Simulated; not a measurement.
# Fe8LiZr15, r2SCAN: a self-consistent calculation at fixed positions

Program: an electronic-structure code (development build), plane waves with its own PAW datasets. The cell is a crystal's, with a point defect. It was generated, and needn't be a real material.

## Input

Lengths are in Å, energies in eV and positions fractional. Keys for the starting density, mixing and convergence are left out.

```yaml
crystal:
  lattice:
    - [-3.395289, 9.870323, 2.697507]
    - [3.103592, 3.080674, 8.476585]
    - [3.080837, 3.237599, -2.876557]
  atoms:
    - { symbol: Fe, position: [0.003739, 0.123427, 0.867859] }
    - { symbol: Fe, position: [0.49856, 0.627505, 0.873805] }
    - { symbol: Fe, position: [0.500512, 0.130108, 0.381971] }
    - { symbol: Fe, position: [0.002529, 0.621466, 0.372238] }
    - { symbol: Fe, position: [0.00141, 0.37365, 0.6222] }
    - { symbol: Fe, position: [0.49534, 0.879725, 0.628295] }
    - { symbol: Fe, position: [0.497353, 0.370451, 0.134883] }
    - { symbol: Fe, position: [0.99843, 0.877546, 0.122681] }
    - { symbol: Li, position: [0.253851, 0.085783, 0.497136] }
    - { symbol: Zr, position: [0.749613, 0.590911, 0.512808] }
    - { symbol: Zr, position: [0.749507, 0.088019, 0.007747] }
    - { symbol: Zr, position: [0.24383, 0.585234, 0.009488] }
    - { symbol: Zr, position: [0.920869, 0.169382, 0.422454] }
    - { symbol: Zr, position: [0.423373, 0.667508, 0.413622] }
    - { symbol: Zr, position: [0.426294, 0.16111, 0.91005] }
    - { symbol: Zr, position: [0.925338, 0.664208, 0.90823] }
    - { symbol: Zr, position: [0.748806, 0.415906, 0.986853] }
    - { symbol: Zr, position: [0.251247, 0.913649, 0.980546] }
    - { symbol: Zr, position: [0.244557, 0.419451, 0.490262] }
    - { symbol: Zr, position: [0.757486, 0.91315, 0.493017] }
    - { symbol: Zr, position: [0.075552, 0.338378, 0.098585] }
    - { symbol: Zr, position: [0.579745, 0.83599, 0.078164] }
    - { symbol: Zr, position: [0.578259, 0.341357, 0.582408] }
    - { symbol: Zr, position: [0.073501, 0.838417, 0.596909] }
kpoints:
  mp_grid: { grid: [2, 2, 4], shift: [0.0, 0.0, 0.5] }
magnetization:
  spin_polarized: false
scf:
  occupations: { method: fermi_dirac }
  lower_state_search: "off"
hamiltonian:
  pseudopotentials: { kind: paw }
  xc: r2scan
basis:
  ecutwfc: 500
```

## Result

- Free energy: -99013.8935 eV per cell, -4125.5789 eV per atom (its zero depends on the PAW datasets)
- Energy extrapolated to zero smearing: -99013.4135 eV per cell
- Valence electrons: 311
- k-points at the start of the run: 8
- Spin: not polarised

Electrons near each atom are the smooth valence density's integral over a sphere (radii in Å: Fe 1.40, Li 1.40, Zr 1.40). The spheres may overlap, only waves up to 11 Å⁻¹ are summed, and the values aren't ionic charges.

| Atom | Electrons |
|---|---|
| Fe 1 | 15.77 |
| Fe 2 | 15.85 |
| Fe 3 | 15.77 |
| Fe 4 | 15.93 |
| Fe 5 | 15.82 |
| Fe 6 | 15.81 |
| Fe 7 | 15.84 |
| Fe 8 | 15.87 |
| Li 9 | 2.75 |
| Zr 10 | 9.98 |
| Zr 11 | 9.99 |
| Zr 12 | 9.98 |
| Zr 13 | 10.01 |
| Zr 14 | 10.01 |
| Zr 15 | 10.03 |
| Zr 16 | 10.03 |
| Zr 17 | 9.96 |
| Zr 18 | 9.92 |
| Zr 19 | 9.99 |
| Zr 20 | 9.98 |
| Zr 21 | 10.03 |
| Zr 22 | 9.98 |
| Zr 23 | 10.01 |
| Zr 24 | 10.04 |

Long-wave Fourier components of the smooth valence density, as its integral over the cell times exp(-iG·r), in electrons:

| h k l | d, Å | Re | Im |
|---|---|---|---|
| 1 0 0 | 9.327 | 1.21 | 7.63 |
| 1 1 0 | 8.462 | 3.37 | 7.63 |
| 0 1 0 | 8.461 | -6.80 | 3.82 |
| 2 1 0 | 5.202 | 5.01 | -1.96 |
| 1 -1 0 | 5.201 | -4.59 | 5.51 |
| 1 0 1 | 5.141 | -0.79 | -6.34 |
| 0 0 1 | 5.032 | 4.80 | 2.03 |
| 0 1 -1 | 4.818 | 9.29 | -3.75 |
| 1 2 0 | 4.747 | 7.68 | 2.21 |
| 2 0 0 | 4.663 | 87.6 | -0.24 |
| 1 1 1 | 4.442 | 76.7 | -3.72 |
| 1 -1 1 | 4.347 | 3.28 | -5.84 |
| 2 2 0 | 4.231 | -1.11 | -5.68 |
| 0 2 0 | 4.230 | -2.60 | 5.31 |

This state isn't known to be the ground state.
